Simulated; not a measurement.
# Tl6Au6Si6S18, a composed functional: a self-consistent calculation at fixed positions

Program: an electronic-structure code (development build), plane waves with its own PAW datasets. The cell is a slab in vacuum. It was generated, and needn't be a real material.

## Input

Lengths are in Å, energies in eV and positions fractional. Keys for the starting density, mixing and convergence are left out.

```yaml
crystal:
  lattice:
    - [7.648324, 0.0, 0.0]
    - [-1.79908, 10.312883, 0.0]
    - [0.0, 0.0, 18.14265]
  atoms:
    - { symbol: Tl, position: [0.437661, 0.661986, 0.143417] }
    - { symbol: Tl, position: [0.917601, 0.160396, 0.336206] }
    - { symbol: Tl, position: [0.412913, 0.660114, 0.528614] }
    - { symbol: Tl, position: [0.320885, 0.094278, 0.14466] }
    - { symbol: Tl, position: [0.814203, 0.594991, 0.336973] }
    - { symbol: Tl, position: [0.309599, 0.093693, 0.527225] }
    - { symbol: Au, position: [0.381764, 0.379411, 0.053252] }
    - { symbol: Au, position: [0.86991, 0.875941, 0.243315] }
    - { symbol: Au, position: [0.358742, 0.376704, 0.434635] }
    - { symbol: Au, position: [0.873702, 0.878317, 0.045894] }
    - { symbol: Au, position: [0.363105, 0.37514, 0.239482] }
    - { symbol: Au, position: [0.859922, 0.876301, 0.426736] }
    - { symbol: Si, position: [0.752544, 0.41213, 0.144789] }
    - { symbol: Si, position: [0.2454, 0.903457, 0.335293] }
    - { symbol: Si, position: [0.735355, 0.407204, 0.527533] }
    - { symbol: Si, position: [0.995936, 0.34737, 0.147033] }
    - { symbol: Si, position: [0.487165, 0.843634, 0.335756] }
    - { symbol: Si, position: [0.976264, 0.340692, 0.527862] }
    - { symbol: S, position: [0.802037, 0.61524, 0.146052] }
    - { symbol: S, position: [0.286533, 0.113518, 0.33583] }
    - { symbol: S, position: [0.780126, 0.607876, 0.526199] }
    - { symbol: S, position: [0.949313, 0.143265, 0.148071] }
    - { symbol: S, position: [0.450783, 0.643216, 0.336126] }
    - { symbol: S, position: [0.937565, 0.140286, 0.527683] }
    - { symbol: S, position: [0.112306, 0.444564, 0.048502] }
    - { symbol: S, position: [0.604741, 0.943547, 0.23939] }
    - { symbol: S, position: [0.089444, 0.439942, 0.42895] }
    - { symbol: S, position: [0.641281, 0.315715, 0.045964] }
    - { symbol: S, position: [0.128104, 0.811938, 0.236625] }
    - { symbol: S, position: [0.625898, 0.310579, 0.429339] }
    - { symbol: S, position: [0.143028, 0.816563, 0.050094] }
    - { symbol: S, position: [0.633028, 0.310534, 0.244328] }
    - { symbol: S, position: [0.122469, 0.805698, 0.434389] }
    - { symbol: S, position: [0.613598, 0.945273, 0.049222] }
    - { symbol: S, position: [0.104116, 0.437888, 0.244084] }
    - { symbol: S, position: [0.595263, 0.940007, 0.433932] }
kpoints:
  mp_grid: { grid: [3, 2, 1], shift: [0.5, 0.0, 0.0] }
magnetization:
  spin_polarized: false
scf:
  occupations: { method: fermi_dirac }
  lower_state_search: "off"
hamiltonian:
  pseudopotentials: { kind: paw }
  xc:
    exchange: { pbe: { weight: 1.0, kappa: 0.967, mu: 0.1113 } }
    correlation: pbe
basis:
  ecutwfc: 420
```

## Result

- Free energy: -164928.6219 eV per cell, -4581.3506 eV per atom (its zero depends on the PAW datasets)
- Energy extrapolated to zero smearing: -164928.3048 eV per cell
- Valence electrons: 324
- k-points at the start of the run: 4
- Spin: not polarised

Electrons near each atom are the smooth valence density's integral over a sphere (radii in Å: Tl 1.40, Au 1.40, Si 1.40, S 1.32). The spheres may overlap, only waves up to 11 Å⁻¹ are summed, and the values aren't ionic charges.

| Atom | Electrons |
|---|---|
| Tl 1 | 11.10 |
| Tl 2 | 11.12 |
| Tl 3 | 11.12 |
| Tl 4 | 11.10 |
| Tl 5 | 11.12 |
| Tl 6 | 11.12 |
| Au 7 | 18.02 |
| Au 8 | 18.03 |
| Au 9 | 17.95 |
| Au 10 | 17.91 |
| Au 11 | 18.02 |
| Au 12 | 18.01 |
| Si 13 | 4.11 |
| Si 14 | 4.09 |
| Si 15 | 3.85 |
| Si 16 | 4.23 |
| Si 17 | 4.29 |
| Si 18 | 3.82 |
| S 19 | 5.25 |
| S 20 | 5.23 |
| S 21 | 5.29 |
| S 22 | 5.23 |
| S 23 | 5.31 |
| S 24 | 5.28 |
| S 25 | 5.37 |
| S 26 | 5.43 |
| S 27 | 5.39 |
| S 28 | 5.46 |
| S 29 | 5.49 |
| S 30 | 5.41 |
| S 31 | 5.08 |
| S 32 | 5.38 |
| S 33 | 5.42 |
| S 34 | 5.12 |
| S 35 | 5.55 |
| S 36 | 5.48 |

Long-wave Fourier components of the smooth valence density, as its integral over the cell times exp(-iG·r), in electrons:

| h k l | d, Å | Re | Im |
|---|---|---|---|
| 0 0 1 | 18.143 | -33.6 | -171 |
| 0 1 0 | 10.313 | -2.07 | -1.93 |
| 0 0 2 | 9.071 | 36.4 | -13.1 |
| 0 1 1 | 8.966 | 0.39 | -0.32 |
| 0 1 -1 | 8.966 | -0.27 | 0.71 |
| 1 0 0 | 7.535 | -5.16 | -3.92 |
| 1 0 1 | 6.958 | 0.43 | -1.71 |
| 1 0 -1 | 6.958 | -4.07 | 1.55 |
| 0 1 2 | 6.811 | -7.15 | 3.34 |
| 0 1 -2 | 6.811 | 2.23 | -6.42 |
| 1 -1 0 | 6.653 | 82.8 | 4.64 |
| 1 -1 1 | 6.246 | 2.97 | -49.5 |
| 1 -1 -1 | 6.246 | -2.34 | 44.1 |
| 0 0 3 | 6.048 | -20.4 | -39.3 |

This state isn't known to be the ground state.
